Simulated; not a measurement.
# GaSrLi2S4, PBE: a self-consistent calculation at fixed positions

Program: an electronic-structure code (development build), plane waves with its own PAW datasets. The cell is a known structure type with other elements put in, then strained and with its atoms displaced. It was generated, and needn't be a real material.

## Input

Lengths are in Å, energies in eV and positions fractional. Keys for the starting density, mixing and convergence are left out.

```yaml
crystal:
  lattice:
    - [-3.270337, 3.272696, 3.664197]
    - [3.334034, -3.368213, 3.798094]
    - [3.336141, 3.434016, -3.744526]
  atoms:
    - { symbol: Ga, position: [0.003302, 0.000285, 0.000217] }
    - { symbol: Sr, position: [0.507255, 0.495876, 0.00395] }
    - { symbol: Li, position: [0.257381, 0.749532, 0.491902] }
    - { symbol: Li, position: [0.752264, 0.258171, 0.511844] }
    - { symbol: S, position: [0.036892, 0.039672, 0.409934] }
    - { symbol: S, position: [0.954575, 0.369686, 0.996444] }
    - { symbol: S, position: [0.618797, 0.622778, 0.58255] }
    - { symbol: S, position: [0.358895, 0.945075, 0.994668] }
kpoints:
  mp_grid: { grid: [4, 4, 4], shift: [0.5, 0.5, 0.5] }
magnetization:
  spin_polarized: false
scf:
  occupations: { method: fermi_dirac }
  lower_state_search: "off"
hamiltonian:
  pseudopotentials: { kind: paw }
  xc: pbe
basis:
  ecutwfc: 420
```

## Result

- Free energy: -11354.1756 eV per cell, -1419.2719 eV per atom (its zero depends on the PAW datasets)
- Energy extrapolated to zero smearing: -11354.0859 eV per cell
- Valence electrons: 53
- k-points at the start of the run: 32
- Spin: not polarised

Electrons near each atom are the smooth valence density's integral over a sphere (radii in Å: Ga 1.40, Sr 1.40, Li 1.40, S 1.32). The spheres may overlap, only waves up to 11 Å⁻¹ are summed, and the values aren't ionic charges.

| Atom | Electrons |
|---|---|
| Ga 1 | 12.30 |
| Sr 2 | 8.03 |
| Li 3 | 2.80 |
| Li 4 | 2.79 |
| S 5 | 5.30 |
| S 6 | 5.32 |
| S 7 | 5.31 |
| S 8 | 5.33 |

Long-wave Fourier components of the smooth valence density, as its integral over the cell times exp(-iG·r), in electrons:

| h k l | d, Å | Re | Im |
|---|---|---|---|
| 0 1 -1 | 5.050 | 6.20 | -0.06 |
| 0 1 0 | 5.014 | 6.10 | 0.06 |
| 1 0 -1 | 4.930 | 6.95 | -0.08 |
| 1 0 0 | 4.926 | 6.44 | -0.09 |
| 0 0 1 | 4.776 | 14.5 | -0.06 |
| 1 -1 0 | 4.681 | 14.3 | -0.51 |
| 1 1 -1 | 3.730 | 4.84 | -0.39 |
| 1 -1 1 | 3.352 | 7.71 | -1.20 |
| 1 -1 -1 | 3.334 | 7.72 | -0.26 |
| 0 2 -1 | 2.960 | 16.6 | 8.86 |
| 1 1 -2 | 2.948 | 17.1 | -8.55 |
| 1 1 0 | 2.932 | 17.5 | -8.92 |
| 2 0 -1 | 2.876 | 15.9 | 7.03 |
| 0 1 -2 | 2.813 | 3.53 | -4.30 |

This state isn't known to be the ground state.
